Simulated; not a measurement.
# NaSe4SnCu2, r2SCAN with spin-orbit coupling: a self-consistent calculation at fixed positions

Program: an electronic-structure code (development build), plane waves with its own PAW datasets. The cell is a known structure type with other elements put in, at an estimated volume. It was generated, and needn't be a real material.

## Input

Lengths are in Å, energies in eV and positions fractional. Keys for the starting density, mixing and convergence are left out.

```yaml
crystal:
  lattice:
    - [0.0, 5.865465, 0.0]
    - [5.865465, 0.0, 0.0]
    - [2.932733, 2.932733, -5.854806]
  atoms:
    - { symbol: Na, position: [0.0, 0.0, 0.0] }
    - { symbol: Se, position: [0.3702, 0.3702, 0.7384] }
    - { symbol: Se, position: [0.6298, 0.1086, 0.2616] }
    - { symbol: Se, position: [0.8914, 0.8914, 0.7384] }
    - { symbol: Se, position: [0.1086, 0.6298, 0.2616] }
    - { symbol: Sn, position: [0.5, 0.5, 0.0] }
    - { symbol: Cu, position: [0.75, 0.25, 0.5] }
    - { symbol: Cu, position: [0.25, 0.75, 0.5] }
kpoints:
  mp_grid: { grid: [4, 4, 3], shift: [0.5, 0.5, 0.5] }
magnetization:
  noncollinear: true
  spin_orbit: true
scf:
  occupations: { method: fermi_dirac }
hamiltonian:
  pseudopotentials: { kind: paw_fr }
  xc: r2scan
basis:
  ecutwfc: 500
```

## Result

- Free energy: -42678.4836 eV per cell, -5334.8104 eV per atom (its zero depends on the PAW datasets)
- Energy extrapolated to zero smearing: -42678.4004 eV per cell
- Valence electrons: 125
- k-points at the start of the run: 16
- Spin: spinor wavefunctions, with every site's spin moment under 0.01 μB

Electrons near each atom are the smooth valence density's integral over a sphere (radii in Å: Na 1.40, Se 1.40, Sn 1.40, Cu 1.40). The spheres may overlap, only waves up to 11 Å⁻¹ are summed, and the values aren't ionic charges.

| Atom | Electrons |
|---|---|
| Na 1 | 8.72 |
| Se 2 | 15.09 |
| Se 3 | 15.09 |
| Se 4 | 15.09 |
| Se 5 | 15.09 |
| Sn 6 | 12.16 |
| Cu 7 | 18.41 |
| Cu 8 | 18.41 |

Long-wave Fourier components of the smooth valence density, as its integral over the cell times exp(-iG·r), in electrons:

| h k l | d, Å | Re | Im |
|---|---|---|---|
| 0 0 1 | 5.855 | -19.5 | 0.00 |
| 0 1 0 | 5.244 | -0.78 | 0.00 |
| 0 1 1 | 5.244 | -0.78 | 0.00 |
| 1 0 0 | 5.244 | -0.78 | 0.00 |
| 1 0 1 | 5.244 | -0.78 | 0.00 |
| 1 1 1 | 4.147 | -14.9 | 0.00 |
| 1 -1 0 | 4.147 | -14.9 | 0.00 |
| 1 1 0 | 3.384 | 46.4 | 46.6 |
| 1 1 2 | 3.384 | 46.4 | -46.6 |
| 1 -1 1 | 3.384 | 46.4 | 46.6 |
| 1 -1 -1 | 3.384 | 46.4 | -46.6 |
| 0 1 2 | 3.249 | -3.96 | 0.00 |
| 0 1 -1 | 3.249 | -3.96 | 0.00 |
| 1 0 2 | 3.249 | -3.96 | 0.00 |

This state isn't known to be the ground state.
